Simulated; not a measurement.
# Ni4Os4, PBE: a self-consistent calculation at fixed positions

Program: an electronic-structure code (development build), plane waves with its own PAW datasets. The cell is a known structure type with other elements put in, at an estimated volume. It was generated, and needn't be a real material.

## Input

Lengths are in Å, energies in eV and positions fractional. Keys for the starting density, mixing and convergence are left out.

```yaml
crystal:
  lattice:
    - [5.697699, 0.0, 0.0]
    - [0.0, 5.08992, 0.0]
    - [0.0, 0.0, 3.165892]
  atoms:
    - { symbol: Ni, position: [0.192, 0.01, 0.25] }
    - { symbol: Ni, position: [0.808, 0.99, 0.75] }
    - { symbol: Ni, position: [0.692, 0.49, 0.75] }
    - { symbol: Ni, position: [0.308, 0.51, 0.25] }
    - { symbol: Os, position: [0.59, 0.185, 0.25] }
    - { symbol: Os, position: [0.41, 0.815, 0.75] }
    - { symbol: Os, position: [0.09, 0.315, 0.75] }
    - { symbol: Os, position: [0.91, 0.685, 0.25] }
kpoints:
  mp_grid: { grid: [3, 4, 6], shift: [0.0, 0.0, 0.0] }
magnetization:
  spin_polarized: false
scf:
  occupations: { method: fermi_dirac, width: 0.0131 }
  lower_state_search: "off"
hamiltonian:
  pseudopotentials: { kind: paw }
  xc: pbe
basis:
  ecutwfc: 420
```

## Result

- Free energy: -68885.8370 eV per cell, -8610.7296 eV per atom (its zero depends on the PAW datasets)
- Energy extrapolated to zero smearing: -68885.8337 eV per cell
- Valence electrons: 136
- k-points at the start of the run: 24
- Spin: not polarised

Electrons near each atom are the smooth valence density's integral over a sphere (radii in Å: Ni 1.38, Os 1.40). The spheres may overlap, only waves up to 11 Å⁻¹ are summed, and the values aren't ionic charges.

| Atom | Electrons |
|---|---|
| Ni 1 | 19.23 |
| Ni 2 | 19.23 |
| Ni 3 | 19.23 |
| Ni 4 | 19.23 |
| Os 5 | 15.43 |
| Os 6 | 15.43 |
| Os 7 | 15.43 |
| Os 8 | 15.43 |

Long-wave Fourier components of the smooth valence density, as its integral over the cell times exp(-iG·r), in electrons:

| h k l | d, Å | Re | Im |
|---|---|---|---|
| 1 1 0 | 3.796 | 6.44 | 0.00 |
| 1 -1 0 | 3.796 | 6.44 | 0.00 |
| 2 0 0 | 2.849 | -24.9 | 0.00 |
| 1 0 1 | 2.767 | -31.0 | 0.00 |
| 1 0 -1 | 2.767 | 31.0 | 0.00 |
| 0 2 0 | 2.545 | 28.9 | 0.00 |
| 2 1 0 | 2.486 | -26.1 | 0.00 |
| 2 -1 0 | 2.486 | 26.1 | 0.00 |
| 1 1 1 | 2.431 | 20.7 | 0.00 |
| 1 1 -1 | 2.431 | -20.7 | 0.00 |
| 1 -1 1 | 2.431 | -20.7 | 0.00 |
| 1 -1 -1 | 2.431 | 20.7 | 0.00 |
| 1 2 0 | 2.324 | 4.84 | 0.00 |
| 1 -2 0 | 2.324 | -4.84 | 0.00 |

This state isn't known to be the ground state.
